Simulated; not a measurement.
# Ni2Sn4, r2SCAN: a self-consistent calculation at fixed positions

Program: an electronic-structure code (development build), plane waves with its own PAW datasets. The cell is a known structure type with other elements put in, then strained and with its atoms displaced. It was generated, and needn't be a real material.

## Input

Lengths are in Å, energies in eV and positions fractional. Keys for the starting density, mixing and convergence are left out.

```yaml
crystal:
  lattice:
    - [5.937292, 0.031713, 0.043403]
    - [0.035565, 6.592992, 0.029525]
    - [0.023184, 0.014063, 2.984566]
  atoms:
    - { symbol: Ni, position: [0.979456, 0.998669, 0.956925] }
    - { symbol: Ni, position: [0.540729, 0.49102, 0.455811] }
    - { symbol: Sn, position: [0.2103, 0.370417, 0.006373] }
    - { symbol: Sn, position: [0.783951, 0.627552, 0.015342] }
    - { symbol: Sn, position: [0.699924, 0.129383, 0.566978] }
    - { symbol: Sn, position: [0.301745, 0.881645, 0.543357] }
kpoints:
  mp_grid: { grid: [3, 3, 6], shift: [0.0, 0.0, 0.5] }
magnetization:
  spin_polarized: false
scf:
  occupations: { method: methfessel_paxton, width: 0.0932 }
  lower_state_search: "off"
hamiltonian:
  pseudopotentials: { kind: paw }
  xc: r2scan
basis:
  ecutwfc: 500
```

## Result

- Free energy: -35843.6551 eV per cell, -5973.9425 eV per atom (its zero depends on the PAW datasets)
- Energy extrapolated to zero smearing: -35843.6542 eV per cell
- Valence electrons: 92
- k-points at the start of the run: 27
- Spin: not polarised

Electrons near each atom are the smooth valence density's integral over a sphere (radii in Å: Ni 1.38, Sn 1.40). The spheres may overlap, only waves up to 11 Å⁻¹ are summed, and the values aren't ionic charges.

| Atom | Electrons |
|---|---|
| Ni 1 | 18.07 |
| Ni 2 | 18.22 |
| Sn 3 | 12.30 |
| Sn 4 | 12.59 |
| Sn 5 | 12.54 |
| Sn 6 | 12.34 |

Long-wave Fourier components of the smooth valence density, as its integral over the cell times exp(-iG·r), in electrons:

| h k l | d, Å | Re | Im |
|---|---|---|---|
| 0 1 0 | 6.593 | 0.53 | -1.52 |
| 1 0 0 | 5.936 | -1.60 | 6.54 |
| 1 1 0 | 4.435 | 22.2 | -1.79 |
| 1 -1 0 | 4.388 | 23.3 | -3.35 |
| 0 2 0 | 3.296 | 27.9 | 1.81 |
| 0 0 1 | 2.984 | 0.95 | 4.32 |
| 2 0 0 | 2.968 | -2.28 | -3.61 |
| 1 2 0 | 2.895 | 30.0 | 3.26 |
| 1 -2 0 | 2.869 | -29.5 | 5.33 |
| 0 1 1 | 2.728 | 5.69 | 12.2 |
| 2 1 0 | 2.717 | -9.45 | 10.1 |
| 0 1 -1 | 2.709 | 3.86 | -10.5 |
| 2 -1 0 | 2.696 | 13.3 | 10.6 |
| 1 0 1 | 2.683 | 32.0 | 3.92 |

This state isn't known to be the ground state.
